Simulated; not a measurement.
# Lu2GeSiAl, PBE: a self-consistent calculation at fixed positions

Program: an electronic-structure code (development build), plane waves with its own PAW datasets. The cell is a crystal's, with a point defect. It was generated, and needn't be a real material.

## Input

Lengths are in Å, energies in eV and positions fractional. Keys for the starting density, mixing and convergence are left out.

```yaml
crystal:
  lattice:
    - [0.012267, 0.106154, 4.062361]
    - [4.370168, -2.777251, 1.96897]
    - [4.456993, 2.924541, -1.943168]
  atoms:
    - { symbol: Lu, position: [0.528345, 0.736185, 0.658532] }
    - { symbol: Lu, position: [0.495047, 0.292635, 0.303891] }
    - { symbol: Ge, position: [0.803583, 0.713748, 0.27585] }
    - { symbol: Si, position: [0.31156, 0.226074, 0.737317] }
    - { symbol: Al, position: [0.066721, 0.991712, 0.04944] }
kpoints:
  mp_grid: { grid: [5, 4, 4], shift: [0.0, 0.5, 0.0] }
magnetization:
  spin_polarized: false
scf:
  occupations: { method: fermi_dirac }
  lower_state_search: "off"
hamiltonian:
  pseudopotentials: { kind: paw }
  xc: pbe
basis:
  ecutwfc: 420
```

## Result

- Free energy: -34935.4428 eV per cell, -6987.0886 eV per atom (its zero depends on the PAW datasets)
- Energy extrapolated to zero smearing: -34935.4001 eV per cell
- Valence electrons: 71
- k-points at the start of the run: 40
- Spin: not polarised

Electrons near each atom are the smooth valence density's integral over a sphere (radii in Å: Lu 1.40, Ge 1.40, Si 1.40, Al 1.40). The spheres may overlap, only waves up to 11 Å⁻¹ are summed, and the values aren't ionic charges.

| Atom | Electrons |
|---|---|
| Lu 1 | 22.90 |
| Lu 2 | 22.90 |
| Ge 3 | 13.17 |
| Si 4 | 3.37 |
| Al 5 | 2.22 |

Long-wave Fourier components of the smooth valence density, as its integral over the cell times exp(-iG·r), in electrons:

| h k l | d, Å | Re | Im |
|---|---|---|---|
| 0 0 1 | 4.923 | -19.2 | -12.0 |
| 0 1 0 | 4.774 | -8.07 | 9.83 |
| 0 1 1 | 4.412 | -17.9 | 0.00 |
| 1 1 0 | 3.693 | -8.80 | 0.74 |
| 1 0 -1 | 3.680 | 8.79 | -1.28 |
| 1 0 0 | 3.409 | -32.9 | 10.7 |
| 1 1 -1 | 3.247 | -30.2 | 0.39 |
| 0 1 -1 | 2.900 | 22.2 | -10.3 |
| 1 1 1 | 2.729 | 30.4 | 6.57 |
| 1 -1 -1 | 2.667 | 26.7 | 5.35 |
| 0 1 2 | 2.659 | 26.9 | -4.34 |
| 1 0 -2 | 2.634 | 16.2 | -13.3 |
| 1 2 0 | 2.596 | 30.5 | -15.9 |
| 0 2 1 | 2.588 | 20.4 | 6.45 |

This state isn't known to be the ground state.
